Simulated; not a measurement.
# FeSe, PBE +U: a self-consistent calculation at fixed positions

Program: an electronic-structure code (development build), plane waves with its own PAW datasets. The cell is a known structure type with other elements put in, at an estimated volume. It was generated, and needn't be a real material.

## Input

Lengths are in Å, energies in eV and positions fractional. Keys for the starting density, mixing and convergence are left out.

```yaml
crystal:
  lattice:
    - [0.0, 2.65299279, 2.65299279]
    - [2.65299279, 0.0, 2.65299279]
    - [2.65299279, 2.65299279, 0.0]
  symmetry: { detect: false, time_reversal: true }
  atoms:
    - { symbol: Fe, position: [0.0, 0.0, 0.0], spin: 4.0 }
    - { symbol: Se, position: [0.5, 0.5, 0.5] }
kpoints:
  mp_grid: { grid: [6, 6, 6], shift: [0.0, 0.0, 0.0] }
magnetization:
  spin_polarized: true
scf:
  occupations: { method: fermi_dirac }
hamiltonian:
  pseudopotentials: { kind: paw }
  xc: pbe
  hubbard:
    projectors: all-electron-ortho-atomic
    sites: [{ species: Fe, l: d, u_eff: 2.82 }]
basis:
  ecutwfc: 420
```

## Result

- Free energy: -9948.3922 eV per cell, -4974.1961 eV per atom (its zero depends on the PAW datasets)
- Energy extrapolated to zero smearing: -9948.3808 eV per cell
- Valence electrons: 32
- k-points at the start of the run: 112
- Spin: collinear
- Total spin moment of the cell: about 3.9 μB

Electrons near each atom are the smooth valence density's integral over a sphere (radii in Å: Fe 1.40, Se 1.40). The spheres may overlap, only waves up to 11 Å⁻¹ are summed, and the values aren't ionic charges. The spin moments are the program's own, from other spheres that don't overlap.

| Atom | Electrons | Spin moment, μB |
|---|---|---|
| Fe 1 | 15.09 | 3.52 |
| Se 2 | 15.22 | 0.14 |

Eigenvalues of the Hubbard occupation matrices (spin up; spin down):

- Fe 1 3d: 0.99 0.99 0.99 1.00 1.00; 0.04 0.07 0.16 0.18 0.98

Long-wave Fourier components of the smooth valence density, as the integral over the cell of the density times exp(-iG·r), in electrons:

| h k l | d, Å | Re | Im |
|---|---|---|---|
| 0 0 1 | 3.063 | 0.41 | 0.00 |
| 0 1 0 | 3.063 | 0.33 | 0.00 |
| 1 0 0 | 3.063 | 0.41 | 0.00 |
| 1 1 1 | 3.063 | 0.33 | 0.00 |
| 0 1 1 | 2.653 | 20.5 | 0.00 |
| 1 0 1 | 2.653 | 20.4 | 0.00 |
| 1 1 0 | 2.653 | 20.5 | 0.00 |
| 0 1 -1 | 1.876 | 15.2 | 0.00 |
| 1 0 -1 | 1.876 | 15.4 | 0.00 |
| 1 1 2 | 1.876 | 15.2 | 0.00 |
| 1 2 1 | 1.876 | 15.0 | 0.00 |
| 1 -1 0 | 1.876 | 15.2 | 0.00 |
| 2 1 1 | 1.876 | 15.2 | 0.00 |
| 1 1 -1 | 1.600 | 0.66 | 0.00 |

This state isn't known to be the ground state.
